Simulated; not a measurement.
# Sb2Au2P2Se6, r2SCAN: a self-consistent calculation at fixed positions

Program: an electronic-structure code (development build), plane waves with its own PAW datasets. The cell is a known structure type with other elements put in, then strained and with its atoms displaced. It was generated, and needn't be a real material.

## Input

Lengths are in Å, energies in eV and positions fractional. Keys for the starting density, mixing and convergence are left out.

```yaml
crystal:
  lattice:
    - [6.019581, 3.523588, 0.078958]
    - [6.013879, -3.513851, 0.172704]
    - [-2.054731, -3.426167, -7.278722]
  atoms:
    - { symbol: Sb, position: [0.048746, 0.286054, 0.76248] }
    - { symbol: Sb, position: [0.947677, 0.718874, 0.238435] }
    - { symbol: Au, position: [0.231322, 0.758303, 0.000759] }
    - { symbol: Au, position: [0.761673, 0.238191, 0.996727] }
    - { symbol: P, position: [0.374556, 0.044136, 0.344927] }
    - { symbol: P, position: [0.606067, 0.983929, 0.653186] }
    - { symbol: Se, position: [0.442151, 0.229585, 0.195161] }
    - { symbol: Se, position: [0.562024, 0.784657, 0.803249] }
    - { symbol: Se, position: [0.982823, 0.806648, 0.658263] }
    - { symbol: Se, position: [0.500183, 0.683706, 0.330539] }
    - { symbol: Se, position: [0.00782, 0.20737, 0.329075] }
    - { symbol: Se, position: [0.490367, 0.31881, 0.675388] }
kpoints:
  mp_grid: { grid: [4, 3, 3], shift: [0.5, 0.5, 0.5] }
magnetization:
  spin_polarized: false
scf:
  occupations: { method: fermi_dirac }
  lower_state_search: "off"
hamiltonian:
  pseudopotentials: { kind: paw }
  xc: r2scan
basis:
  ecutwfc: 500
```

## Result

- Free energy: -73709.5728 eV per cell, -6142.4644 eV per atom (its zero depends on the PAW datasets)
- Energy extrapolated to zero smearing: -73709.4536 eV per cell
- Valence electrons: 174
- k-points at the start of the run: 18
- Spin: not polarised

Electrons near each atom are the smooth valence density's integral over a sphere (radii in Å: Sb 1.40, Au 1.40, P 1.39, Se 1.40). The spheres may overlap, only waves up to 11 Å⁻¹ are summed, and the values aren't ionic charges.

| Atom | Electrons |
|---|---|
| Sb 1 | 12.71 |
| Sb 2 | 12.71 |
| Au 3 | 17.83 |
| Au 4 | 17.88 |
| P 5 | 5.12 |
| P 6 | 5.27 |
| Se 7 | 15.02 |
| Se 8 | 15.08 |
| Se 9 | 15.03 |
| Se 10 | 15.10 |
| Se 11 | 15.14 |
| Se 12 | 15.29 |

Long-wave Fourier components of the smooth valence density, as its integral over the cell times exp(-iG·r), in electrons:

| h k l | d, Å | Re | Im |
|---|---|---|---|
| 0 0 1 | 7.279 | 13.0 | -0.05 |
| 0 1 0 | 5.902 | 6.00 | -1.02 |
| 1 0 -1 | 5.843 | 5.70 | 1.05 |
| 1 1 0 | 5.760 | 16.6 | 2.30 |
| 1 0 0 | 5.332 | -4.73 | 0.34 |
| 1 1 -1 | 5.331 | 26.9 | 1.98 |
| 0 1 1 | 5.224 | -2.56 | 0.37 |
| 0 1 -1 | 4.134 | 4.06 | -2.36 |
| 1 0 -2 | 4.044 | 5.62 | 0.68 |
| 1 1 1 | 3.989 | 13.2 | -0.49 |
| 0 0 2 | 3.640 | -38.3 | -0.09 |
| 1 1 -2 | 3.581 | -16.1 | 1.49 |
| 1 0 1 | 3.562 | -8.38 | -0.62 |
| 1 -1 -1 | 3.518 | -25.8 | -0.35 |

This state isn't known to be the ground state.
